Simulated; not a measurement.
# PbMo, PBE: a self-consistent calculation at fixed positions

Program: an electronic-structure code (development build), plane waves with its own PAW datasets. The system is an isolated atom, molecule or cluster in a periodic box.

## Input

Lengths are in Å, energies in eV and positions fractional. Keys for the starting density, mixing and convergence are left out.

```yaml
crystal:
  lattice:
    - [10.443987, 0.0, 0.0]
    - [0.0, 9.730282, 0.0]
    - [0.0, 0.0, 13.357852]
  atoms:
    - { symbol: Pb, position: [0.970126, 0.323388, 0.773156] }
    - { symbol: Mo, position: [0.896752, 0.218684, 0.946395] }
kpoints:
  mp_grid: { grid: [1, 1, 1], shift: [0.0, 0.0, 0.0] }
magnetization:
  spin_polarized: false
scf:
  occupations: { method: cold, width: 0.0114 }
  lower_state_search: "off"
hamiltonian:
  pseudopotentials: { kind: paw }
  xc: pbe
basis:
  ecutwfc: 420
```

## Result

- Free energy: -16852.9797 eV per cell, -8426.4898 eV per atom (its zero depends on the PAW datasets)
- Energy extrapolated to zero smearing: -16852.9791 eV per cell
- Valence electrons: 28
- k-points at the start of the run: 1
- Spin: not polarised

Electrons near each atom are the smooth valence density's integral over a sphere (radii in Å: Pb 1.40, Mo 1.40). The spheres may overlap, only waves up to 11 Å⁻¹ are summed, and the values aren't ionic charges.

| Atom | Electrons |
|---|---|
| Pb 1 | 12.00 |
| Mo 2 | 12.29 |

Long-wave Fourier components of the smooth valence density, as its integral over the cell times exp(-iG·r), in electrons:

| h k l | d, Å | Re | Im |
|---|---|---|---|
| 0 0 1 | 13.358 | 14.6 | 17.9 |
| 1 0 0 | 10.444 | 23.5 | 10.4 |
| 0 1 0 | 9.730 | -3.30 | -24.5 |
| 1 0 1 | 8.228 | 6.47 | 23.3 |
| 1 0 -1 | 8.228 | 16.3 | -8.18 |
| 0 1 1 | 7.865 | 16.8 | -18.0 |
| 0 1 -1 | 7.865 | -13.8 | -8.54 |
| 1 1 0 | 7.119 | 5.87 | -20.1 |
| 1 -1 0 | 7.119 | -12.9 | 20.9 |
| 0 0 2 | 6.679 | -2.18 | 11.1 |
| 1 1 1 | 6.283 | 21.9 | -9.38 |
| 1 1 -1 | 6.283 | -6.08 | -8.96 |
| 1 -1 1 | 6.283 | -18.9 | 2.65 |
| 1 -1 -1 | 6.283 | 6.99 | 20.4 |

This state isn't known to be the ground state.
